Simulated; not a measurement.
# SmS, PBE: a self-consistent calculation at fixed positions

Program: an electronic-structure code (development build), plane waves with its own PAW datasets. The cell matches entry 1537773 of the Crystallography Open Database, at 0.978 times its volume per atom.

## Input

Lengths are in Å, energies in eV and positions fractional. Keys for the starting density, mixing and convergence are left out.

```yaml
crystal:
  lattice:
    - [0.0, 2.828754, 2.828754]
    - [2.828754, 0.0, 2.828754]
    - [2.828754, 2.828754, 0.0]
  atoms:
    - { symbol: Sm, position: [0.5, 0.5, 0.5] }
    - { symbol: S, position: [0.0, 0.0, 0.0] }
kpoints:
  mp_grid: { grid: [6, 6, 6], shift: [0.0, 0.0, 0.0] }
magnetization:
  spin_polarized: false
scf:
  occupations: { method: fermi_dirac }
  lower_state_search: "off"
hamiltonian:
  pseudopotentials: { kind: paw }
  xc: pbe
basis:
  ecutwfc: 420
```

## Result

- Free energy: -9146.5404 eV per cell, -4573.2702 eV per atom (its zero depends on the PAW datasets)
- Energy extrapolated to zero smearing: -9146.1642 eV per cell
- Valence electrons: 22
- k-points at the start of the run: 16
- Spin: not polarised

Electrons near each atom are the smooth valence density's integral over a sphere (radii in Å: Sm 1.40, S 1.32). The spheres may overlap, only waves up to 11 Å⁻¹ are summed, and the values aren't ionic charges.

| Atom | Electrons |
|---|---|
| Sm 1 | 13.76 |
| S 2 | 5.46 |

Long-wave Fourier components of the smooth valence density, as its integral over the cell times exp(-iG·r), in electrons:

| h k l | d, Å | Re | Im |
|---|---|---|---|
| 0 0 1 | 3.266 | -6.34 | 0.00 |
| 0 1 0 | 3.266 | -6.34 | 0.00 |
| 1 0 0 | 3.266 | -6.34 | 0.00 |
| 1 1 1 | 3.266 | -6.34 | 0.00 |
| 0 1 1 | 2.829 | 10.6 | 0.00 |
| 1 0 1 | 2.829 | 10.6 | 0.00 |
| 1 1 0 | 2.829 | 10.6 | 0.00 |
| 0 1 -1 | 2.000 | 5.90 | 0.00 |
| 1 0 -1 | 2.000 | 5.90 | 0.00 |
| 1 1 2 | 2.000 | 5.90 | 0.00 |
| 1 -1 0 | 2.000 | 5.90 | 0.00 |
| 1 2 1 | 2.000 | 5.90 | 0.00 |
| 2 1 1 | 2.000 | 5.90 | 0.00 |
| 0 1 2 | 1.706 | -3.47 | 0.00 |

This state isn't known to be the ground state.
